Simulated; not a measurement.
# P2Ni2Ca, PBEsol: a self-consistent calculation at fixed positions

Program: an electronic-structure code (development build), plane waves with its own PAW datasets. The cell is a known structure type with other elements put in, then strained and with its atoms displaced. It was generated, and needn't be a real material.

## Input

Lengths are in Å, energies in eV and positions fractional. Keys for the starting density, mixing and convergence are left out.

```yaml
crystal:
  lattice:
    - [0.008862, 3.653861, -0.064898]
    - [4.067433, 0.008862, 0.085966]
    - [1.926816, 1.915408, -4.792022]
  atoms:
    - { symbol: P, position: [0.397835, 0.368835, 0.268162] }
    - { symbol: P, position: [0.671728, 0.625808, 0.73364] }
    - { symbol: Ni, position: [0.781848, 0.264475, 0.502234] }
    - { symbol: Ni, position: [0.250233, 0.742162, 0.509784] }
    - { symbol: Ca, position: [0.995254, 0.021188, 0.986729] }
kpoints:
  mp_grid: { grid: [5, 5, 4], shift: [0.5, 0.5, 0.5] }
magnetization:
  spin_polarized: false
scf:
  occupations: { method: fermi_dirac }
  lower_state_search: "off"
hamiltonian:
  pseudopotentials: { kind: paw }
  xc: pbesol
basis:
  ecutwfc: 420
```

## Result

- Free energy: -14887.7559 eV per cell, -2977.5512 eV per atom (its zero depends on the PAW datasets)
- Energy extrapolated to zero smearing: -14887.7176 eV per cell
- Valence electrons: 56
- k-points at the start of the run: 50
- Spin: not polarised

Electrons near each atom are the smooth valence density's integral over a sphere (radii in Å: P 1.39, Ni 1.38, Ca 1.40). The spheres may overlap, only waves up to 11 Å⁻¹ are summed, and the values aren't ionic charges.

| Atom | Electrons |
|---|---|
| P 1 | 5.03 |
| P 2 | 5.25 |
| Ni 3 | 18.33 |
| Ni 4 | 18.36 |
| Ca 5 | 8.62 |

Long-wave Fourier components of the smooth valence density, as its integral over the cell times exp(-iG·r), in electrons:

| h k l | d, Å | Re | Im |
|---|---|---|---|
| 0 0 1 | 4.797 | -25.1 | 1.86 |
| 0 1 0 | 3.804 | 0.89 | -0.93 |
| 0 1 1 | 3.684 | 4.69 | -0.45 |
| 1 0 1 | 3.454 | 1.03 | 1.73 |
| 1 0 0 | 3.374 | 6.27 | 0.54 |
| 1 1 1 | 2.724 | -17.5 | 3.39 |
| 1 -1 0 | 2.709 | -18.1 | 2.23 |
| 0 1 -1 | 2.569 | 9.03 | -0.96 |
| 0 1 2 | 2.461 | 5.79 | 0.22 |
| 1 0 2 | 2.449 | 7.32 | 0.31 |
| 1 -1 1 | 2.417 | 28.2 | -1.68 |
| 0 0 2 | 2.398 | 26.4 | -1.05 |
| 1 1 0 | 2.372 | 27.5 | -3.25 |
| 1 1 2 | 2.365 | 27.3 | -4.28 |

This state isn't known to be the ground state.
